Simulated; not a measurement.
# CoH2O2, B3LYP: a self-consistent calculation at fixed positions

Program: an electronic-structure code (development build), plane waves with its own PAW datasets. The cell is a crystal's, with a point defect. It was generated, and needn't be a real material.

## Input

Lengths are in Å, energies in eV and positions fractional. Keys for the starting density, mixing and convergence are left out.

```yaml
crystal:
  lattice:
    - [3.197591, -0.015003, -0.01856]
    - [-1.611788, 2.787993, -0.007755]
    - [-0.027105, -0.028727, 4.59514]
  atoms:
    - { symbol: Co, position: [0.0199, 0.971002, 0.993166], spin: 3.0 }
    - { symbol: H, position: [0.355745, 0.680897, 0.221636] }
    - { symbol: O, position: [0.699064, 0.373693, 0.760542] }
    - { symbol: H, position: [0.356977, 0.672486, 0.435731] }
    - { symbol: O, position: [0.709178, 0.347686, 0.576585] }
kpoints:
  mp_grid: { grid: [6, 6, 4], shift: [0, 0, 0] }
magnetization:
  spin_polarized: true
scf:
  occupations: { method: fermi_dirac }
hamiltonian:
  pseudopotentials: { kind: paw }
  xc: b3lyp
basis:
  ecutwfc: 420
```

## Result

- Free energy: -6279.7713 eV per cell, -1255.9543 eV per atom (its zero depends on the PAW datasets)
- Energy extrapolated to zero smearing: -6279.7690 eV per cell
- Valence electrons: 31
- k-points at the start of the run: 76
- Spin: collinear
- Total spin moment of the cell: about 1.0 μB

Electrons near each atom are the smooth valence density's integral over a sphere (radii in Å: Co 1.39, H 0.66, O 0.95). The spheres may overlap, only waves up to 11 Å⁻¹ are summed, and the values aren't ionic charges. The spin moments are the program's own, from other spheres that don't overlap.

| Atom | Electrons | Spin moment, μB |
|---|---|---|
| Co 1 | 16.50 | 1.59 |
| H 2 | 0.68 | -0.02 |
| O 3 | 7.79 | -0.13 |
| H 4 | 0.65 | 0.07 |
| O 5 | 7.72 | -0.18 |

Long-wave Fourier components of the smooth valence density, as the integral over the cell of the density times exp(-iG·r), in electrons:

| h k l | d, Å | Re | Im |
|---|---|---|---|
| 0 0 1 | 4.595 | 9.98 | 6.84 |
| 1 -1 0 | 2.783 | 6.54 | -9.31 |
| 0 1 0 | 2.780 | 6.22 | -2.90 |
| 1 0 0 | 2.760 | 8.93 | 5.30 |
| 0 1 -1 | 2.392 | 8.32 | 6.80 |
| 1 -1 -1 | 2.385 | 7.43 | 0.36 |
| 1 0 -1 | 2.384 | 17.5 | -3.39 |
| 1 -1 1 | 2.376 | 17.9 | -3.33 |
| 0 1 1 | 2.366 | 17.1 | 1.51 |
| 1 0 1 | 2.349 | 6.42 | -4.48 |
| 0 0 2 | 2.297 | 9.39 | -0.78 |
| 0 1 -2 | 1.782 | 11.2 | 0.44 |
| 1 0 -2 | 1.780 | 7.23 | -2.92 |
| 1 -1 -2 | 1.775 | 9.52 | -3.46 |

This state isn't known to be the ground state. A hybrid can settle in a wrong state on a partly filled d or f shell, so these values are doubtful.
